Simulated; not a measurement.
# CN, a composed functional: a self-consistent calculation at fixed positions

Program: an electronic-structure code (development build), plane waves with its own PAW datasets. The system is an isolated atom, molecule or cluster in a periodic box.

## Input

Lengths are in Å, energies in eV and positions fractional. Keys for the starting density, mixing and convergence are left out.

```yaml
crystal:
  lattice:
    - [9.405247, 0.0, 0.0]
    - [0.0, 8.55242, 0.0]
    - [0.0, 0.0, 8.857682]
  atoms:
    - { symbol: C, position: [0.438863038, 0.517075195, 0.487296257], spin: 1.0 }
    - { symbol: "N", position: [0.561136962, 0.482924805, 0.512703743] }
kpoints:
  mp_grid: { grid: [1, 1, 1], shift: [0, 0, 0] }
magnetization:
  spin_polarized: true
scf:
  occupations: { method: fermi_dirac, width: 0.0296 }
hamiltonian:
  pseudopotentials: { kind: paw }
  xc: { exchange: pbe, correlation: pbe, exx: { coeff: 0.402 } }
basis:
  ecutwfc: 420
```

## Result

- Free energy: -629.8108 eV per cell, -314.9054 eV per atom (its zero depends on the PAW datasets)
- Valence electrons: 9
- k-points at the start of the run: 1
- Spin: collinear
- Total spin moment of the cell: about 1.0 μB

Electrons near each atom are the smooth valence density's integral over a sphere (radii in Å: C 1.06, N 1.02). The spheres may overlap, only waves up to 11 Å⁻¹ are summed, and the values aren't ionic charges. The spin moments are the program's own, from other spheres that don't overlap.

| Atom | Electrons | Spin moment, μB |
|---|---|---|
| C 1 | 4.11 | 0.27 |
| N 2 | 5.05 | 0.04 |

Long-wave Fourier components of the smooth valence density, as its integral over the cell times exp(-iG·r), in electrons:

| h k l | d, Å | Re | Im |
|---|---|---|---|
| 1 0 0 | 9.405 | -7.92 | 0.57 |
| 0 0 1 | 8.858 | -8.42 | 0.12 |
| 0 1 0 | 8.552 | -8.36 | -0.16 |
| 1 0 1 | 6.448 | 7.19 | -0.67 |
| 1 0 -1 | 6.448 | 7.65 | -0.45 |
| 1 1 0 | 6.327 | 7.67 | -0.41 |
| 1 -1 0 | 6.327 | 7.07 | -0.70 |
| 0 1 1 | 6.153 | 7.90 | 0.04 |
| 0 1 -1 | 6.153 | 7.78 | 0.28 |
| 1 1 1 | 5.149 | -7.04 | 0.51 |
| 1 1 -1 | 5.149 | -7.36 | 0.28 |
| 1 -1 1 | 5.149 | -6.36 | 0.78 |
| 1 -1 -1 | 5.149 | -6.90 | 0.58 |
| 2 0 0 | 4.703 | 5.31 | -0.98 |

This state isn't known to be the ground state.
